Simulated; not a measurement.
# YRu2Si2, PBEsol: a self-consistent calculation at fixed positions

Program: an electronic-structure code (development build), plane waves with its own PAW datasets. The cell is a known structure type with other elements put in, then strained and with its atoms displaced. It was generated, and needn't be a real material.

## Input

Lengths are in Å, energies in eV and positions fractional. Keys for the starting density, mixing and convergence are left out.

```yaml
crystal:
  lattice:
    - [-0.015272, 4.184759, 0.033622]
    - [4.251736, -0.015272, -0.032617]
    - [2.156449, 2.045349, -4.76614]
  atoms:
    - { symbol: "Y", position: [0.02258, 0.015348, 0.984051] }
    - { symbol: Ru, position: [0.719783, 0.285501, 0.466647] }
    - { symbol: Ru, position: [0.258704, 0.792655, 0.484578] }
    - { symbol: Si, position: [0.404298, 0.395748, 0.250083] }
    - { symbol: Si, position: [0.56695, 0.568073, 0.754474] }
kpoints:
  mp_grid: { grid: [5, 5, 4], shift: [0.0, 0.0, 0.0] }
magnetization:
  spin_polarized: false
scf:
  occupations: { method: fermi_dirac }
  lower_state_search: "off"
hamiltonian:
  pseudopotentials: { kind: paw }
  xc: pbesol
basis:
  ecutwfc: 420
```

## Result

- Free energy: -16673.8339 eV per cell, -3334.7668 eV per atom (its zero depends on the PAW datasets)
- Energy extrapolated to zero smearing: -16673.7874 eV per cell
- Valence electrons: 51
- k-points at the start of the run: 51
- Spin: not polarised

Electrons near each atom are the smooth valence density's integral over a sphere (radii in Å: Y 1.40, Ru 1.40, Si 1.40). The spheres may overlap, only waves up to 11 Å⁻¹ are summed, and the values aren't ionic charges.

| Atom | Electrons |
|---|---|
| Y 1 | 8.87 |
| Ru 2 | 15.57 |
| Ru 3 | 15.40 |
| Si 4 | 4.39 |
| Si 5 | 3.88 |

Long-wave Fourier components of the smooth valence density, as its integral over the cell times exp(-iG·r), in electrons:

| h k l | d, Å | Re | Im |
|---|---|---|---|
| 0 0 1 | 4.766 | -17.8 | -3.20 |
| 0 1 1 | 3.905 | 2.95 | 0.02 |
| 0 1 0 | 3.860 | 3.98 | -1.15 |
| 1 0 0 | 3.854 | 0.50 | -1.45 |
| 1 0 1 | 3.809 | 8.94 | 0.49 |
| 1 -1 0 | 2.993 | -10.9 | -6.32 |
| 1 1 1 | 2.972 | -11.9 | 0.11 |
| 0 1 2 | 2.564 | 7.51 | 0.67 |
| 1 -1 -1 | 2.561 | 20.4 | 2.05 |
| 1 0 -1 | 2.550 | 5.78 | -1.08 |
| 0 1 -1 | 2.526 | 5.20 | -0.94 |
| 1 1 0 | 2.522 | 20.2 | -3.65 |
| 1 1 2 | 2.521 | 19.0 | 1.71 |
| 1 0 2 | 2.511 | 1.59 | -1.08 |

This state isn't known to be the ground state.
